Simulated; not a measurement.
# ZrRhGe3, PBE: a self-consistent calculation at fixed positions

Program: an electronic-structure code (development build), plane waves with its own PAW datasets. The cell is a known structure type with other elements put in, then strained and with its atoms displaced. It was generated, and needn't be a real material.

## Input

Lengths are in Å, energies in eV and positions fractional. Keys for the starting density, mixing and convergence are left out.

```yaml
crystal:
  lattice:
    - [0.054355, 4.258968, -0.048319]
    - [4.330886, 0.054355, -0.029255]
    - [2.225423, 2.21084, -4.648408]
  atoms:
    - { symbol: Zr, position: [0.989134, 0.973652, 0.016823] }
    - { symbol: Rh, position: [0.656919, 0.644967, 0.67197] }
    - { symbol: Ge, position: [0.391899, 0.401223, 0.18675] }
    - { symbol: Ge, position: [0.753469, 0.252375, 0.517833] }
    - { symbol: Ge, position: [0.278972, 0.744752, 0.487982] }
kpoints:
  mp_grid: { grid: [5, 5, 4], shift: [0.5, 0.5, 0.0] }
magnetization:
  spin_polarized: false
scf:
  occupations: { method: fermi_dirac }
  lower_state_search: "off"
hamiltonian:
  pseudopotentials: { kind: paw }
  xc: pbe
basis:
  ecutwfc: 420
```

## Result

- Free energy: -23472.1492 eV per cell, -4694.4298 eV per atom (its zero depends on the PAW datasets)
- Energy extrapolated to zero smearing: -23472.1154 eV per cell
- Valence electrons: 71
- k-points at the start of the run: 51
- Spin: not polarised

Electrons near each atom are the smooth valence density's integral over a sphere (radii in Å: Zr 1.40, Rh 1.40, Ge 1.40). The spheres may overlap, only waves up to 11 Å⁻¹ are summed, and the values aren't ionic charges.

| Atom | Electrons |
|---|---|
| Zr 1 | 9.89 |
| Rh 2 | 17.04 |
| Ge 3 | 13.31 |
| Ge 4 | 13.54 |
| Ge 5 | 13.53 |

Long-wave Fourier components of the smooth valence density, as its integral over the cell times exp(-iG·r), in electrons:

| h k l | d, Å | Re | Im |
|---|---|---|---|
| 0 0 1 | 4.608 | -16.8 | 0.93 |
| 0 1 1 | 3.939 | -4.46 | -5.57 |
| 1 0 1 | 3.899 | -8.53 | -6.35 |
| 0 1 0 | 3.899 | -9.90 | 5.02 |
| 1 0 0 | 3.832 | -9.83 | 4.45 |
| 1 1 1 | 3.074 | 7.08 | 6.04 |
| 1 -1 0 | 2.998 | 7.07 | 1.32 |
| 1 1 2 | 2.589 | 20.9 | -2.44 |
| 1 1 0 | 2.527 | 21.2 | -0.76 |
| 0 1 2 | 2.522 | 11.4 | 9.13 |
| 1 -1 1 | 2.521 | 21.9 | -2.68 |
| 1 0 2 | 2.519 | 16.3 | 7.70 |
| 1 -1 -1 | 2.505 | 19.4 | -0.97 |
| 0 1 -1 | 2.490 | 13.9 | -5.69 |

This state isn't known to be the ground state.
